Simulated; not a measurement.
# O6Sr2CuTe, r2SCAN: a self-consistent calculation at fixed positions

Program: an electronic-structure code (development build), plane waves with its own PAW datasets. The cell is a known structure type with other elements put in, then strained and with its atoms displaced. It was generated, and needn't be a real material.

## Input

Lengths are in Å, energies in eV and positions fractional. Keys for the starting density, mixing and convergence are left out.

```yaml
crystal:
  lattice:
    - [-0.037458, 5.42991, -0.027386]
    - [5.401491, -0.037458, -0.067285]
    - [2.734464, 2.717573, -4.28901]
  atoms:
    - { symbol: O, position: [0.189681, 0.280706, 0.001297] }
    - { symbol: O, position: [0.334639, 0.837803, 0.941164] }
    - { symbol: O, position: [0.774073, 0.694873, 0.023599] }
    - { symbol: O, position: [0.693896, 0.176378, 0.030269] }
    - { symbol: O, position: [0.228789, 0.271554, 0.485121] }
    - { symbol: O, position: [0.740186, 0.71927, 0.550477] }
    - { symbol: Sr, position: [0.758307, 0.277129, 0.460997] }
    - { symbol: Sr, position: [0.267376, 0.777112, 0.450509] }
    - { symbol: Cu, position: [0.03242, 0.994817, 0.001401] }
    - { symbol: Te, position: [0.503584, 0.482652, 0.00661] }
kpoints:
  mp_grid: { grid: [4, 4, 4], shift: [0.5, 0.5, 0.0] }
magnetization:
  spin_polarized: false
scf:
  occupations: { method: fermi_dirac, width: 0.0131 }
  lower_state_search: "off"
hamiltonian:
  pseudopotentials: { kind: paw }
  xc: r2scan
basis:
  ecutwfc: 500
```

## Result

- Free energy: -24150.8793 eV per cell, -2415.0879 eV per atom (its zero depends on the PAW datasets)
- Energy extrapolated to zero smearing: -24150.8769 eV per cell
- Valence electrons: 91
- k-points at the start of the run: 32
- Spin: not polarised

Electrons near each atom are the smooth valence density's integral over a sphere (radii in Å: O 0.95, Sr 1.40, Cu 1.40, Te 1.40). The spheres may overlap, only waves up to 11 Å⁻¹ are summed, and the values aren't ionic charges.

| Atom | Electrons |
|---|---|
| O 1 | 5.79 |
| O 2 | 5.75 |
| O 3 | 5.80 |
| O 4 | 5.77 |
| O 5 | 5.69 |
| O 6 | 5.75 |
| Sr 7 | 8.11 |
| Sr 8 | 8.10 |
| Cu 9 | 19.45 |
| Te 10 | 14.92 |

Long-wave Fourier components of the smooth valence density, as the integral over the cell of the density times exp(-iG·r), in electrons:

| h k l | d, Å | Re | Im |
|---|---|---|---|
| 0 1 1 | 4.607 | 4.88 | -0.17 |
| 1 0 1 | 4.594 | 3.37 | -2.57 |
| 1 0 0 | 4.551 | 2.46 | -2.24 |
| 0 1 0 | 4.504 | 5.28 | -1.24 |
| 0 0 1 | 4.240 | 25.7 | -2.93 |
| 1 -1 0 | 3.856 | 22.9 | -4.74 |
| 1 1 1 | 3.802 | 22.5 | -4.02 |
| 1 -1 -1 | 2.868 | 21.7 | -5.15 |
| 1 1 2 | 2.866 | 22.0 | 0.90 |
| 1 -1 1 | 2.838 | 21.2 | -2.16 |
| 1 1 0 | 2.797 | 18.5 | -7.15 |
| 2 0 1 | 2.715 | 23.4 | -5.14 |
| 0 2 1 | 2.700 | 24.7 | 0.74 |
| 0 1 2 | 2.531 | 5.43 | -0.53 |

This state isn't known to be the ground state.
